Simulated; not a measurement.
# O12Cr4Cs4, PBE +U: a self-consistent calculation at fixed positions

Program: an electronic-structure code (development build), plane waves with its own PAW datasets. The cell is a known structure type with other elements put in, at an estimated volume. It was generated, and needn't be a real material.

## Input

Lengths are in Å, energies in eV and positions fractional. Keys for the starting density, mixing and convergence are left out.

```yaml
crystal:
  lattice:
    - [3.11704868, 5.39888652, 0.0]
    - [-3.11704868, 5.39888652, 0.0]
    - [0.0, 0.0, 10.69030987]
  atoms:
    - { symbol: O, position: [0.1614, 0.6772, 0.13575] }
    - { symbol: O, position: [0.1614, 0.6772, 0.63575] }
    - { symbol: O, position: [0.3228, 0.8386, 0.38575] }
    - { symbol: O, position: [0.3228, 0.8386, 0.88575] }
    - { symbol: O, position: [0.1614, 0.1614, 0.13575] }
    - { symbol: O, position: [0.1614, 0.1614, 0.63575] }
    - { symbol: O, position: [0.8386, 0.3228, 0.38575] }
    - { symbol: O, position: [0.8386, 0.3228, 0.88575] }
    - { symbol: O, position: [0.6772, 0.1614, 0.13575] }
    - { symbol: O, position: [0.6772, 0.1614, 0.63575] }
    - { symbol: O, position: [0.8386, 0.8386, 0.38575] }
    - { symbol: O, position: [0.8386, 0.8386, 0.88575] }
    - { symbol: Cr, position: [0.0, 0.0, 0.4977] }
    - { symbol: Cr, position: [0.0, 0.0, 0.9977] }
    - { symbol: Cr, position: [0.0, 0.0, 0.2477] }
    - { symbol: Cr, position: [0.0, 0.0, 0.7477] }
    - { symbol: Cs, position: [0.3333, 0.3334, 0.375] }
    - { symbol: Cs, position: [0.3333, 0.3334, 0.875] }
    - { symbol: Cs, position: [0.6666, 0.6667, 0.125] }
    - { symbol: Cs, position: [0.6666, 0.6667, 0.625] }
kpoints:
  mp_grid: { grid: [4, 4, 2], shift: [0.0, 0.0, 0.0] }
magnetization:
  spin_polarized: true
scf:
  occupations: { method: fermi_dirac }
hamiltonian:
  pseudopotentials: { kind: paw }
  xc: pbe
  hubbard: { projectors: atomic, sites: [{ species: Cr, l: d, u_eff: 4.64 }] }
basis:
  ecutwfc: 420
```

## Result

- Free energy: -42979.1918 eV per cell, -2148.9596 eV per atom (its zero depends on the PAW datasets)
- Energy extrapolated to zero smearing: -42978.8858 eV per cell
- Valence electrons: 164
- k-points at the start of the run: 14
- Spin: collinear
- Total spin moment of the cell: about 4.0 μB

Electrons near each atom are the smooth valence density's integral over a sphere (radii in Å: O 0.95, Cr 1.40, Cs 1.40). The spheres may overlap, only waves up to 11 Å⁻¹ are summed, and the values aren't ionic charges. The spin moments are the program's own, from other spheres that don't overlap.

| Atom | Electrons | Spin moment, μB |
|---|---|---|
| O 1 | 5.40 | -0.72 |
| O 2 | 5.40 | -0.72 |
| O 3 | 5.40 | -0.72 |
| O 4 | 5.40 | -0.72 |
| O 5 | 5.40 | -0.72 |
| O 6 | 5.40 | -0.72 |
| O 7 | 5.40 | -0.72 |
| O 8 | 5.40 | -0.72 |
| O 9 | 5.40 | -0.72 |
| O 10 | 5.40 | -0.72 |
| O 11 | 5.40 | -0.72 |
| O 12 | 5.40 | -0.72 |
| Cr 13 | 13.16 | 2.81 |
| Cr 14 | 13.16 | 2.81 |
| Cr 15 | 13.16 | 2.81 |
| Cr 16 | 13.16 | 2.81 |
| Cs 17 | 6.70 | -0.04 |
| Cs 18 | 6.70 | -0.04 |
| Cs 19 | 6.70 | -0.04 |
| Cs 20 | 6.70 | -0.04 |

Long-wave Fourier components of the smooth valence density, as its integral over the cell times exp(-iG·r), in electrons:

| h k l | d, Å | Re | Im |
|---|---|---|---|
| 0 1 0 | 5.399 | 48.8 | 0.00 |
| 1 0 0 | 5.399 | 48.8 | 0.00 |
| 1 1 0 | 5.399 | 48.8 | 0.00 |
| 0 1 2 | 3.798 | -0.69 | 2.16 |
| 0 1 -2 | 3.798 | 0.69 | 2.17 |
| 1 0 2 | 3.798 | -0.69 | 2.17 |
| 1 0 -2 | 3.798 | 0.69 | 2.16 |
| 1 1 2 | 3.798 | 0.69 | -2.17 |
| 1 1 -2 | 3.798 | -0.69 | -2.17 |
| 1 -1 0 | 3.117 | 33.0 | 0.01 |
| 1 2 0 | 3.117 | 33.0 | 0.00 |
| 2 1 0 | 3.117 | 33.0 | 0.00 |
| 0 2 0 | 2.699 | 5.43 | 0.00 |
| 2 0 0 | 2.699 | 5.43 | 0.00 |

This state isn't known to be the ground state.
